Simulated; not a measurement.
# Tm2Si4Ru4, PBE +U: a self-consistent calculation at fixed positions

Program: an electronic-structure code (development build), plane waves with its own PAW datasets. The cell matches entry 1538177 of the Crystallography Open Database, at 0.968 times its volume per atom.

## Input

Lengths are in Å, energies in eV and positions fractional. Keys for the starting density, mixing and convergence are left out.

```yaml
crystal:
  lattice:
    - [0.0, 0.0, 9.36635548]
    - [4.09770634, 0.0, 0.0]
    - [0.0, 4.09770634, 0.0]
  atoms:
    - { symbol: Tm, position: [0.0, 0.0, 0.0], spin: 2.0 }
    - { symbol: Tm, position: [0.5, 0.5, 0.5], spin: -2.0 }
    - { symbol: Si, position: [0.375, 0.0, 0.0] }
    - { symbol: Si, position: [0.875, 0.5, 0.5] }
    - { symbol: Si, position: [0.125, 0.5, 0.5] }
    - { symbol: Si, position: [0.625, 0.0, 0.0] }
    - { symbol: Ru, position: [0.25, 0.0, 0.5], spin: 2.0 }
    - { symbol: Ru, position: [0.75, 0.5, 0.0], spin: -2.0 }
    - { symbol: Ru, position: [0.25, 0.5, 0.0], spin: 2.0 }
    - { symbol: Ru, position: [0.75, 0.0, 0.5], spin: -2.0 }
kpoints:
  mp_grid: { grid: [2, 5, 5], shift: [0.5, 0.0, 0.0] }
magnetization:
  spin_polarized: true
scf:
  occupations: { method: fermi_dirac }
hamiltonian:
  pseudopotentials: { kind: paw }
  xc: pbe
  hubbard:
    projectors: atomic
    sites:
      - { species: Ru, l: d, u_eff: 1.62 }
      - { species: Tm, l: f, u_eff: 3.22 }
basis:
  ecutwfc: 420
```

## Result

- Free energy: -51883.8076 eV per cell, -5188.3808 eV per atom (its zero depends on the PAW datasets)
- Energy extrapolated to zero smearing: -51883.6635 eV per cell
- Valence electrons: 126
- k-points at the start of the run: 25 (the crystal's symmetry wasn't imposed)
- Spin: collinear
- Total spin moment of the cell: about 0.0 μB

Electrons near each atom are the smooth valence density's integral over a sphere (radii in Å: Tm 1.40, Si 1.40, Ru 1.40). The spheres may overlap, only waves up to 11 Å⁻¹ are summed, and the values aren't ionic charges. The spin moments are the program's own, from other spheres that don't overlap.

| Atom | Electrons | Spin moment, μB |
|---|---|---|
| Tm 1 | 20.84 | 1.57 |
| Tm 2 | 20.84 | -1.57 |
| Si 3 | 4.16 | 0.00 |
| Si 4 | 4.16 | 0.00 |
| Si 5 | 4.16 | 0.00 |
| Si 6 | 4.16 | 0.00 |
| Ru 7 | 15.62 | 0.00 |
| Ru 8 | 15.62 | 0.00 |
| Ru 9 | 15.62 | 0.00 |
| Ru 10 | 15.62 | 0.00 |

Long-wave Fourier components of the smooth valence density, as its integral over the cell times exp(-iG·r), in electrons:

| h k l | d, Å | Re | Im |
|---|---|---|---|
| 2 0 0 | 4.683 | -13.6 | 0.00 |
| 1 0 1 | 3.754 | 30.1 | 0.00 |
| 1 0 -1 | 3.754 | 30.1 | 0.00 |
| 1 1 0 | 3.754 | 30.1 | 0.00 |
| 1 -1 0 | 3.754 | 30.1 | 0.00 |
| 0 1 1 | 2.897 | -2.87 | 0.00 |
| 0 1 -1 | 2.897 | -2.87 | 0.00 |
| 3 0 1 | 2.483 | 29.3 | 0.00 |
| 3 0 -1 | 2.483 | 29.3 | 0.00 |
| 3 1 0 | 2.483 | 29.3 | 0.00 |
| 3 -1 0 | 2.483 | 29.3 | 0.00 |
| 2 1 1 | 2.464 | 58.9 | 0.00 |
| 2 1 -1 | 2.464 | 58.9 | 0.00 |
| 2 -1 1 | 2.464 | 58.9 | 0.00 |

This state isn't known to be the ground state. An open f shell has many self-consistent states, and a run often ends in a higher one.
